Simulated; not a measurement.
# Bi4Pt2O8, PBE: a self-consistent calculation at fixed positions

Program: an electronic-structure code (development build), plane waves with its own PAW datasets. The cell is a known structure type with other elements put in, at an estimated volume. It was generated, and needn't be a real material.

## Input

Lengths are in Å, energies in eV and positions fractional. Keys for the starting density, mixing and convergence are left out.

```yaml
crystal:
  lattice:
    - [0.0, 0.0, 5.866755]
    - [4.280676, -4.280676, 2.933378]
    - [4.280676, 4.280676, -2.933378]
  atoms:
    - { symbol: Bi, position: [0.3222, 0.8556, 0.5] }
    - { symbol: Bi, position: [0.1778, 0.5, 0.8556] }
    - { symbol: Bi, position: [0.6778, 0.1444, 0.5] }
    - { symbol: Bi, position: [0.8222, 0.5, 0.1444] }
    - { symbol: Pt, position: [0.1699, 0.0, 0.0] }
    - { symbol: Pt, position: [0.6699, 0.0, 0.0] }
    - { symbol: O, position: [0.248, 0.112, 0.308] }
    - { symbol: O, position: [0.36, 0.692, 0.112] }
    - { symbol: O, position: [0.052, 0.888, 0.692] }
    - { symbol: O, position: [0.94, 0.308, 0.888] }
    - { symbol: O, position: [0.748, 0.692, 0.888] }
    - { symbol: O, position: [0.86, 0.888, 0.308] }
    - { symbol: O, position: [0.552, 0.308, 0.112] }
    - { symbol: O, position: [0.44, 0.112, 0.692] }
kpoints:
  mp_grid: { grid: [4, 3, 3], shift: [0.5, 0.0, 0.0] }
magnetization:
  spin_polarized: false
scf:
  occupations: { method: fermi_dirac }
  lower_state_search: "off"
hamiltonian:
  pseudopotentials: { kind: paw }
  xc: pbe
basis:
  ecutwfc: 420
```

## Result

- Free energy: -79162.3017 eV per cell, -5654.4501 eV per atom (its zero depends on the PAW datasets)
- Energy extrapolated to zero smearing: -79162.2472 eV per cell
- Valence electrons: 144
- k-points at the start of the run: 12
- Spin: not polarised

Electrons near each atom are the smooth valence density's integral over a sphere (radii in Å: Bi 1.40, Pt 1.40, O 0.95). The spheres may overlap, only waves up to 11 Å⁻¹ are summed, and the values aren't ionic charges.

| Atom | Electrons |
|---|---|
| Bi 1 | 12.81 |
| Bi 2 | 12.81 |
| Bi 3 | 12.81 |
| Bi 4 | 12.81 |
| Pt 5 | 17.51 |
| Pt 6 | 17.51 |
| O 7 | 5.71 |
| O 8 | 5.71 |
| O 9 | 5.71 |
| O 10 | 5.71 |
| O 11 | 5.71 |
| O 12 | 5.71 |
| O 13 | 5.71 |
| O 14 | 5.71 |

Long-wave Fourier components of the smooth valence density, as its integral over the cell times exp(-iG·r), in electrons:

| h k l | d, Å | Re | Im |
|---|---|---|---|
| 0 0 1 | 6.054 | 31.1 | 0.00 |
| 0 1 0 | 6.054 | 31.1 | 0.00 |
| 0 1 -1 | 4.281 | -9.37 | 0.00 |
| 0 1 1 | 4.281 | -9.37 | 0.00 |
| 1 1 -2 | 3.206 | 16.8 | 9.68 |
| 1 2 -1 | 3.206 | -16.8 | -9.68 |
| 1 0 1 | 3.206 | 16.8 | 9.68 |
| 1 0 -2 | 3.206 | -16.8 | -9.68 |
| 1 1 1 | 3.206 | -16.8 | -9.68 |
| 1 2 0 | 3.206 | 16.8 | 9.68 |
| 1 -1 0 | 3.206 | -16.8 | -9.68 |
| 1 -1 -1 | 3.206 | 16.8 | 9.68 |
| 0 0 2 | 3.027 | 23.2 | 0.00 |
| 0 2 0 | 3.027 | 23.2 | 0.00 |

This state isn't known to be the ground state.
